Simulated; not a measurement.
# TaO3, PBE: a self-consistent calculation at fixed positions

Program: an electronic-structure code (development build), plane waves with its own PAW datasets. The cell is a crystal's, with a point defect. It was generated, and needn't be a real material.

## Input

Lengths are in Å, energies in eV and positions fractional. Keys for the starting density, mixing and convergence are left out.

```yaml
crystal:
  lattice:
    - [3.92993, 0.002131, 0.007671]
    - [0.002131, 3.905476, -0.004999]
    - [0.007671, -0.004999, 3.924318]
  atoms:
    - { symbol: Ta, position: [0.506378, 0.56403, 0.539517] }
    - { symbol: O, position: [0.504238, 0.505217, 0.019546] }
    - { symbol: O, position: [0.987295, 0.545676, 0.511211] }
    - { symbol: O, position: [0.457959, 0.018205, 0.583213] }
kpoints:
  mp_grid: { grid: [5, 5, 5], shift: [0.0, 0.0, 0.0] }
magnetization:
  spin_polarized: false
scf:
  occupations: { method: fermi_dirac }
  lower_state_search: "off"
hamiltonian:
  pseudopotentials: { kind: paw }
  xc: pbe
basis:
  ecutwfc: 420
```

## Result

- Free energy: -11635.8362 eV per cell, -2908.9590 eV per atom (its zero depends on the PAW datasets)
- Energy extrapolated to zero smearing: -11635.7952 eV per cell
- Valence electrons: 31
- k-points at the start of the run: 63
- Spin: not polarised

Electrons near each atom are the smooth valence density's integral over a sphere (radii in Å: Ta 1.40, O 0.95). The spheres may overlap, only waves up to 11 Å⁻¹ are summed, and the values aren't ionic charges.

| Atom | Electrons |
|---|---|
| Ta 1 | 12.21 |
| O 2 | 5.69 |
| O 3 | 5.70 |
| O 4 | 5.75 |

Long-wave Fourier components of the smooth valence density, as its integral over the cell times exp(-iG·r), in electrons:

| h k l | d, Å | Re | Im |
|---|---|---|---|
| 1 0 0 | 3.930 | -13.1 | -0.45 |
| 0 0 1 | 3.924 | -12.3 | 4.31 |
| 0 1 0 | 3.905 | -12.4 | 4.24 |
| 1 0 1 | 2.782 | 1.32 | -2.21 |
| 0 1 -1 | 2.772 | 1.84 | -3.89 |
| 1 1 0 | 2.772 | 1.19 | -2.59 |
| 1 0 -1 | 2.772 | 0.35 | 3.16 |
| 1 -1 0 | 2.769 | 1.82 | -0.95 |
| 0 1 1 | 2.765 | 1.01 | -1.90 |
| 1 -1 1 | 2.267 | 5.92 | -0.39 |
| 1 1 1 | 2.265 | 6.71 | -0.02 |
| 1 1 -1 | 2.263 | 5.38 | 2.80 |
| 1 -1 -1 | 2.257 | 5.23 | 2.14 |
| 2 0 0 | 1.965 | 11.8 | 1.55 |

This state isn't known to be the ground state.
